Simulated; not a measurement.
# BaHfB2Sn6, PBE: a self-consistent calculation at fixed positions

Program: an electronic-structure code (development build), plane waves with its own PAW datasets. The cell is a known structure type with other elements put in, at an estimated volume. It was generated, and needn't be a real material.

## Input

Lengths are in Å, energies in eV and positions fractional. Keys for the starting density, mixing and convergence are left out.

```yaml
crystal:
  lattice:
    - [3.197392, 5.538045, 0.0]
    - [-3.197392, 5.538045, 0.0]
    - [-3.197392, 1.846011, 6.956463]
  atoms:
    - { symbol: Ba, position: [0.0, 0.0, 0.0] }
    - { symbol: Hf, position: [0.5, 0.0, 0.5] }
    - { symbol: B, position: [0.7658, 0.4684, 0.2974] }
    - { symbol: B, position: [0.2342, 0.5316, 0.7026] }
    - { symbol: Sn, position: [0.0767, 0.2869, 0.2905] }
    - { symbol: Sn, position: [0.6364, 0.7862, 0.2905] }
    - { symbol: Sn, position: [0.5774, 0.3459, 0.2905] }
    - { symbol: Sn, position: [0.9233, 0.7131, 0.7095] }
    - { symbol: Sn, position: [0.3636, 0.2138, 0.7095] }
    - { symbol: Sn, position: [0.4226, 0.6541, 0.7095] }
kpoints:
  mp_grid: { grid: [4, 4, 3], shift: [0.0, 0.5, 0.0] }
magnetization:
  spin_polarized: false
scf:
  occupations: { method: fermi_dirac }
  lower_state_search: "off"
hamiltonian:
  pseudopotentials: { kind: paw }
  xc: pbe
basis:
  ecutwfc: 420
```

## Result

- Free energy: -58105.6581 eV per cell, -5810.5658 eV per atom (its zero depends on the PAW datasets)
- Energy extrapolated to zero smearing: -58105.5959 eV per cell
- Valence electrons: 126
- k-points at the start of the run: 24
- Spin: not polarised

Electrons near each atom are the smooth valence density's integral over a sphere (radii in Å: Ba 1.40, Hf 1.40, B 1.15, Sn 1.40). The spheres may overlap, only waves up to 11 Å⁻¹ are summed, and the values aren't ionic charges.

| Atom | Electrons |
|---|---|
| Ba 1 | 7.34 |
| Hf 2 | 25.18 |
| B 3 | 4.54 |
| B 4 | 4.54 |
| Sn 5 | 12.94 |
| Sn 6 | 12.94 |
| Sn 7 | 12.94 |
| Sn 8 | 12.94 |
| Sn 9 | 12.94 |
| Sn 10 | 12.94 |

Long-wave Fourier components of the smooth valence density, as its integral over the cell times exp(-iG·r), in electrons:

| h k l | d, Å | Re | Im |
|---|---|---|---|
| 0 0 1 | 6.957 | -36.5 | 0.00 |
| 1 0 0 | 5.353 | -30.7 | 0.00 |
| 0 1 1 | 5.353 | -30.7 | 0.00 |
| 1 1 0 | 5.353 | -30.7 | 0.00 |
| 0 1 0 | 4.892 | 11.0 | 0.00 |
| 1 0 -1 | 4.892 | 11.0 | 0.00 |
| 1 1 1 | 4.892 | 11.0 | 0.00 |
| 1 0 1 | 3.797 | 46.0 | 0.00 |
| 0 1 2 | 3.797 | 46.0 | 0.00 |
| 1 1 -1 | 3.797 | 46.0 | 0.00 |
| 0 0 2 | 3.478 | -27.4 | 0.00 |
| 0 1 -1 | 3.333 | 3.77 | 0.00 |
| 1 0 -2 | 3.333 | 3.79 | 0.00 |
| 1 1 2 | 3.333 | 3.78 | 0.00 |

This state isn't known to be the ground state.
